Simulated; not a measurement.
# Eu2ClP, PBEsol +U: a self-consistent calculation at fixed positions

Program: an electronic-structure code (development build), plane waves with its own PAW datasets. The cell is a known structure type with other elements put in, then strained and with its atoms displaced. It was generated, and needn't be a real material.

## Input

Lengths are in Å, energies in eV and positions fractional. Keys for the starting density, mixing and convergence are left out.

```yaml
crystal:
  lattice:
    - [2.189686, 3.762499, 0.034003]
    - [-2.220208, 3.780121, -0.019982]
    - [0.100046, -2.50073, 6.938192]
  atoms:
    - { symbol: Eu, position: [0.115551, 0.217308, 0.700278] }
    - { symbol: Eu, position: [0.81631, 0.774433, 0.314486] }
    - { symbol: Cl, position: [0.046901, 0.035703, 0.066699] }
    - { symbol: P, position: [0.522004, 0.580242, 0.488073] }
kpoints:
  mp_grid: { grid: [5, 5, 3], shift: [0.0, 0.5, 0.0] }
magnetization:
  spin_polarized: false
scf:
  occupations: { method: fermi_dirac, width: 0.0114 }
hamiltonian:
  pseudopotentials: { kind: paw }
  xc: pbesol
  hubbard:
    projectors: all-electron-ortho-atomic
    sites: [{ species: Eu, l: f, u_eff: 4.63 }]
basis:
  ecutwfc: 420
```

## Result

- Free energy: -19117.4998 eV per cell, -4779.3750 eV per atom (its zero depends on the PAW datasets)
- Energy extrapolated to zero smearing: -19117.4977 eV per cell
- Valence electrons: 46
- k-points at the start of the run: 38
- Spin: not polarised

Electrons near each atom are the smooth valence density's integral over a sphere (radii in Å: Eu 1.40, Cl 1.28, P 1.39). The spheres may overlap, only waves up to 11 Å⁻¹ are summed, and the values aren't ionic charges.

| Atom | Electrons |
|---|---|
| Eu 1 | 14.78 |
| Eu 2 | 14.78 |
| Cl 3 | 6.18 |
| P 4 | 4.72 |

Eigenvalues of the Hubbard occupation matrices (for one spin):

- Eu 1 4f: 0.00 0.01 0.01 0.24 0.99 1.00 1.00
- Eu 2 4f: 0.01 0.01 0.01 0.20 0.99 1.00 1.00

Long-wave Fourier components of the smooth valence density, as its integral over the cell times exp(-iG·r), in electrons:

| h k l | d, Å | Re | Im |
|---|---|---|---|
| 0 0 1 | 6.941 | -9.20 | -2.37 |
| 1 0 0 | 3.747 | 14.8 | 1.94 |
| 0 1 0 | 3.744 | 6.13 | 0.47 |
| 1 1 -1 | 3.708 | -7.00 | -1.42 |
| 0 1 -1 | 3.609 | -15.3 | -2.19 |
| 1 1 0 | 3.550 | -8.83 | -7.27 |
| 1 0 -1 | 3.537 | -13.7 | -5.47 |
| 0 0 2 | 3.471 | -10.9 | -1.35 |
| 1 0 1 | 3.101 | 15.3 | -0.74 |
| 0 1 1 | 3.051 | 21.3 | -3.32 |
| 1 1 -2 | 3.048 | 23.1 | 6.09 |
| 0 1 -2 | 2.843 | 10.7 | 3.93 |
| 1 1 1 | 2.801 | 16.9 | 1.48 |
| 1 0 -2 | 2.772 | 2.68 | 2.52 |

This state isn't known to be the ground state.
